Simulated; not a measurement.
# TaCuN2, r2SCAN with spin-orbit coupling: a self-consistent calculation at fixed positions

Program: an electronic-structure code (development build), plane waves with its own PAW datasets. The cell is strained, with displaced atoms. It was generated, and needn't be a real material.

## Input

Lengths are in Å, energies in eV and positions fractional. Keys for the starting density, mixing and convergence are left out.

```yaml
crystal:
  lattice:
    - [3.321448, -0.012074, -0.027939]
    - [-1.67118, 2.693419, 0.019346]
    - [-0.044815, -1.780078, 5.914231]
  atoms:
    - { symbol: Ta, position: [0.521867, 0.025321, 0.50478] }
    - { symbol: Cu, position: [0.977823, 0.979847, 0.992896], spin: 1, spin_axis: [-0.00726, -0.2882, 0.95754] }
    - { symbol: "N", position: [0.123239, 0.227876, 0.364645] }
    - { symbol: "N", position: [0.862251, 0.756004, 0.625753] }
kpoints:
  mp_grid: { grid: [6, 7, 3], shift: [0.5, 0.5, 0.5] }
magnetization:
  noncollinear: true
  spin_orbit: true
scf:
  occupations: { method: fermi_dirac }
hamiltonian:
  pseudopotentials: { kind: paw_fr }
  xc: r2scan
basis:
  ecutwfc: 500
```

## Result

- Free energy: -17319.9437 eV per cell, -4329.9859 eV per atom (its zero depends on the PAW datasets)
- Energy extrapolated to zero smearing: -17319.9434 eV per cell
- Valence electrons: 42
- k-points at the start of the run: 126
- Spin: spinor wavefunctions, with every site's spin moment under 0.01 μB

Electrons near each atom are the smooth valence density's integral over a sphere (radii in Å: Ta 1.40, Cu 1.40, N 1.02). The spheres may overlap, only waves up to 11 Å⁻¹ are summed, and the values aren't ionic charges.

| Atom | Electrons |
|---|---|
| Ta 1 | 12.09 |
| Cu 2 | 18.18 |
| N 3 | 5.15 |
| N 4 | 5.26 |

Long-wave Fourier components of the smooth valence density, as its integral over the cell times exp(-iG·r), in electrons:

| h k l | d, Å | Re | Im |
|---|---|---|---|
| 0 0 1 | 5.917 | 0.73 | 0.88 |
| 0 0 2 | 2.959 | 20.3 | 0.87 |
| 1 -1 0 | 2.807 | 13.4 | 0.02 |
| 1 0 0 | 2.776 | 12.6 | 2.99 |
| 1 0 -1 | 2.694 | 19.8 | 0.69 |
| 1 -1 1 | 2.687 | 18.9 | 0.75 |
| 0 1 -1 | 2.655 | 12.4 | 1.94 |
| 0 1 0 | 2.575 | 19.1 | 0.90 |
| 1 -1 -1 | 2.407 | 12.3 | 0.02 |
| 1 0 1 | 2.364 | 11.8 | 1.14 |
| 0 1 -2 | 2.295 | 11.8 | 0.05 |
| 1 0 -2 | 2.220 | 4.08 | 1.01 |
| 1 -1 2 | 2.197 | 4.65 | 1.23 |
| 0 1 1 | 2.147 | 4.22 | 2.50 |

This state isn't known to be the ground state.
